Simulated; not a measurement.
# PrIrO6Ba2, PBE +U: a self-consistent calculation at fixed positions

Program: an electronic-structure code (development build), plane waves with its own PAW datasets. The cell is a known structure type with other elements put in, at an estimated volume. It was generated, and needn't be a real material.

## Input

Lengths are in Å, energies in eV and positions fractional. Keys for the starting density, mixing and convergence are left out.

```yaml
crystal:
  lattice:
    - [0.0, 4.18100951, 4.18100951]
    - [4.18100951, 0.0, 4.18100951]
    - [4.18100951, 4.18100951, 0.0]
  atoms:
    - { symbol: Pr, position: [0.5, 0.5, 0.5], spin: 2.0 }
    - { symbol: Ir, position: [0.0, 0.0, 0.0], spin: -1.0 }
    - { symbol: O, position: [0.765, 0.235, 0.235] }
    - { symbol: O, position: [0.235, 0.765, 0.235] }
    - { symbol: O, position: [0.235, 0.765, 0.765] }
    - { symbol: O, position: [0.765, 0.235, 0.765] }
    - { symbol: O, position: [0.235, 0.235, 0.765] }
    - { symbol: O, position: [0.765, 0.765, 0.235] }
    - { symbol: Ba, position: [0.25, 0.25, 0.25] }
    - { symbol: Ba, position: [0.75, 0.75, 0.75] }
kpoints:
  mp_grid: { grid: [4, 4, 4], shift: [0.0, 0.0, 0.0] }
magnetization:
  spin_polarized: true
scf:
  occupations: { method: fermi_dirac }
hamiltonian:
  pseudopotentials: { kind: paw }
  xc: pbe
  hubbard:
    projectors: all-electron-ortho-atomic
    sites:
      - { species: Ir, l: d, u: 4.28, j: 0.66 }
      - { species: Pr, l: f, u: 5.14, j: 0.49 }
basis:
  ecutwfc: 420
```

## Result

- Free energy: -34177.8135 eV per cell, -3417.7814 eV per atom (its zero depends on the PAW datasets)
- Energy extrapolated to zero smearing: -34177.7913 eV per cell
- Valence electrons: 86
- k-points at the start of the run: 36 (the crystal's symmetry wasn't imposed)
- Spin: collinear
- Total spin moment of the cell: about 0.0 μB

Electrons near each atom are the smooth valence density's integral over a sphere (radii in Å: Pr 1.40, Ir 1.40, O 0.95, Ba 1.40). The spheres may overlap, only waves up to 11 Å⁻¹ are summed, and the values aren't ionic charges. The spin moments are the program's own, from other spheres that don't overlap.

| Atom | Electrons | Spin moment, μB |
|---|---|---|
| Pr 1 | 10.85 | 1.76 |
| Ir 2 | 16.68 | -0.77 |
| O 3 | 5.72 | -0.11 |
| O 4 | 5.72 | -0.11 |
| O 5 | 5.72 | -0.11 |
| O 6 | 5.72 | -0.11 |
| O 7 | 5.72 | -0.11 |
| O 8 | 5.72 | -0.11 |
| Ba 9 | 7.38 | -0.01 |
| Ba 10 | 7.38 | -0.01 |

Long-wave Fourier components of the smooth valence density, as its integral over the cell times exp(-iG·r), in electrons:

| h k l | d, Å | Re | Im |
|---|---|---|---|
| 0 0 1 | 4.828 | 7.37 | 0.00 |
| 0 1 0 | 4.828 | 7.37 | 0.00 |
| 1 0 0 | 4.828 | 7.37 | 0.00 |
| 1 1 1 | 4.828 | 7.35 | 0.00 |
| 0 1 1 | 4.181 | 20.3 | 0.00 |
| 1 0 1 | 4.181 | 20.3 | 0.00 |
| 1 1 0 | 4.181 | 20.3 | 0.00 |
| 0 1 -1 | 2.956 | 13.2 | 0.00 |
| 1 0 -1 | 2.956 | 13.2 | 0.00 |
| 1 1 2 | 2.956 | 13.1 | 0.00 |
| 1 2 1 | 2.956 | 13.1 | 0.00 |
| 1 -1 0 | 2.956 | 13.2 | 0.00 |
| 2 1 1 | 2.956 | 13.1 | 0.00 |
| 0 1 2 | 2.521 | 3.10 | 0.00 |

This state isn't known to be the ground state. An open f shell has many self-consistent states, and a run often ends in a higher one.
